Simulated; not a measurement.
# Na2SbMnO6, PBE: a self-consistent calculation at fixed positions

Program: an electronic-structure code (development build), plane waves with its own PAW datasets. The cell is a known structure type with other elements put in, then strained and with its atoms displaced. It was generated, and needn't be a real material.

## Input

Lengths are in Å, energies in eV and positions fractional. Keys for the starting density, mixing and convergence are left out.

```yaml
crystal:
  lattice:
    - [0.002352, 5.379289, 0.005706]
    - [5.364735, 0.002352, -0.017801]
    - [2.696492, 2.68667, -3.937784]
  atoms:
    - { symbol: Na, position: [0.251274, 0.761631, 0.468903] }
    - { symbol: Na, position: [0.749909, 0.254466, 0.492689] }
    - { symbol: Sb, position: [0.993391, 0.008961, 0.992242] }
    - { symbol: Mn, position: [0.490774, 0.486063, 0.017172] }
    - { symbol: O, position: [0.776051, 0.755906, 0.464566] }
    - { symbol: O, position: [0.229207, 0.233351, 0.547279] }
    - { symbol: O, position: [0.264602, 0.270171, 0.945303] }
    - { symbol: O, position: [0.259208, 0.772278, 0.962954] }
    - { symbol: O, position: [0.778718, 0.778068, 0.941168] }
    - { symbol: O, position: [0.762111, 0.256674, 0.983129] }
kpoints:
  mp_grid: { grid: [4, 4, 5], shift: [0.0, 0.0, 0.0] }
magnetization:
  spin_polarized: false
scf:
  occupations: { method: fermi_dirac }
  lower_state_search: "off"
hamiltonian:
  pseudopotentials: { kind: paw }
  xc: pbe
basis:
  ecutwfc: 420
```

## Result

- Free energy: -16756.2589 eV per cell, -1675.6259 eV per atom (its zero depends on the PAW datasets)
- Energy extrapolated to zero smearing: -16756.1214 eV per cell
- Valence electrons: 84
- k-points at the start of the run: 42
- Spin: not polarised

Electrons near each atom are the smooth valence density's integral over a sphere (radii in Å: Na 1.40, Sb 1.40, Mn 1.40, O 0.95). The spheres may overlap, only waves up to 11 Å⁻¹ are summed, and the values aren't ionic charges.

| Atom | Electrons |
|---|---|
| Na 1 | 8.26 |
| Na 2 | 8.25 |
| Sb 3 | 15.34 |
| Mn 4 | 14.94 |
| O 5 | 5.71 |
| O 6 | 5.81 |
| O 7 | 5.73 |
| O 8 | 5.69 |
| O 9 | 5.71 |
| O 10 | 5.79 |

Long-wave Fourier components of the smooth valence density, as its integral over the cell times exp(-iG·r), in electrons:

| h k l | d, Å | Re | Im |
|---|---|---|---|
| 0 1 1 | 4.445 | 1.72 | 0.20 |
| 1 0 0 | 4.444 | 1.03 | -0.32 |
| 1 0 1 | 4.435 | 0.14 | 1.53 |
| 0 1 0 | 4.418 | 0.83 | -1.73 |
| 0 0 1 | 3.932 | 17.2 | 3.17 |
| 1 1 1 | 3.800 | 17.4 | -0.98 |
| 1 -1 0 | 3.797 | 17.2 | -0.62 |
| 1 -1 -1 | 2.740 | 22.0 | -1.22 |
| 1 1 2 | 2.737 | 22.6 | 0.79 |
| 1 1 0 | 2.728 | 22.3 | 1.56 |
| 1 -1 1 | 2.723 | 21.3 | 4.12 |
| 2 0 1 | 2.690 | 21.7 | 1.00 |
| 0 2 1 | 2.682 | 21.7 | 0.27 |
| 0 1 2 | 2.361 | -6.76 | 1.08 |

This state isn't known to be the ground state.
